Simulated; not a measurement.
# Cs2NaVCl6, r2SCAN: a self-consistent calculation at fixed positions

Program: an electronic-structure code (development build), plane waves with its own PAW datasets. The cell is a slab in vacuum. It was generated, and needn't be a real material.

## Input

Lengths are in Å, energies in eV and positions fractional. Keys for the starting density, mixing and convergence are left out.

```yaml
crystal:
  lattice:
    - [7.130729, 0.0, 0.0]
    - [-3.595344, -6.294511, 0.0]
    - [0.0, 0.0, 21.40697124]
  atoms:
    - { symbol: Cs, position: [0.524406, 0.463932, 0.60293309] }
    - { symbol: Cs, position: [0.874192, 0.125865, 0.46704946] }
    - { symbol: Na, position: [0.543878, 0.46539, 0.39706691] }
    - { symbol: V, position: [0.191562, 0.772605, 0.52781316] }
    - { symbol: Cl, position: [0.345224, 0.622766, 0.46950336] }
    - { symbol: Cl, position: [0.050549, 0.496288, 0.59662729] }
    - { symbol: Cl, position: [0.048603, 0.949387, 0.59882957] }
    - { symbol: Cl, position: [0.360205, 0.091321, 0.47538041] }
    - { symbol: Cl, position: [0.898646, 0.635866, 0.46734138] }
    - { symbol: Cl, position: [0.498359, 0.938818, 0.5991306] }
kpoints:
  mp_grid: { grid: [3, 3, 1], shift: [0.0, 0.5, 0.0] }
magnetization:
  spin_polarized: false
scf:
  occupations: { method: fermi_dirac, width: 0.1308 }
  lower_state_search: "off"
hamiltonian:
  pseudopotentials: { kind: paw }
  xc: r2scan
efield:
  axis: 3
  dipole_correction: true
  amplitude: -0.155
basis:
  ecutwfc: 500
```

## Result

- Free energy: -22295.5922 eV per cell, -2229.5592 eV per atom (its zero depends on the PAW datasets)
- Energy extrapolated to zero smearing: -22295.3453 eV per cell
- Valence electrons: 82
- k-points at the start of the run: 5
- Spin: not polarised

Electrons near each atom are the smooth valence density's integral over a sphere (radii in Å: Cs 1.40, Na 1.40, V 1.40, Cl 1.28). The spheres may overlap, only waves up to 11 Å⁻¹ are summed, and the values aren't ionic charges.

| Atom | Electrons |
|---|---|
| Cs 1 | 6.68 |
| Cs 2 | 6.68 |
| Na 3 | 8.17 |
| V 4 | 12.36 |
| Cl 5 | 6.31 |
| Cl 6 | 6.26 |
| Cl 7 | 6.21 |
| Cl 8 | 6.29 |
| Cl 9 | 6.32 |
| Cl 10 | 6.22 |

Long-wave Fourier components of the smooth valence density, as the integral over the cell of the density times exp(-iG·r), in electrons:

| h k l | d, Å | Re | Im |
|---|---|---|---|
| 0 0 1 | 21.407 | -72.7 | 8.84 |
| 0 0 2 | 10.704 | 49.1 | -12.5 |
| 0 0 3 | 7.136 | -21.3 | 8.95 |
| 0 1 0 | 6.295 | -5.70 | 12.9 |
| 1 -1 0 | 6.217 | -5.55 | -10.5 |
| 1 0 0 | 6.192 | -2.34 | -12.6 |
| 0 1 1 | 6.039 | -0.15 | -8.22 |
| 0 1 -1 | 6.039 | 8.11 | -16.7 |
| 1 -1 1 | 5.971 | 6.76 | 3.85 |
| 1 -1 -1 | 5.971 | 6.65 | 14.8 |
| 1 0 1 | 5.948 | 5.32 | 16.1 |
| 1 0 -1 | 5.948 | -3.93 | 8.43 |
| 0 1 2 | 5.426 | 7.39 | 4.28 |
| 0 1 -2 | 5.426 | -6.70 | 18.1 |

This state isn't known to be the ground state.
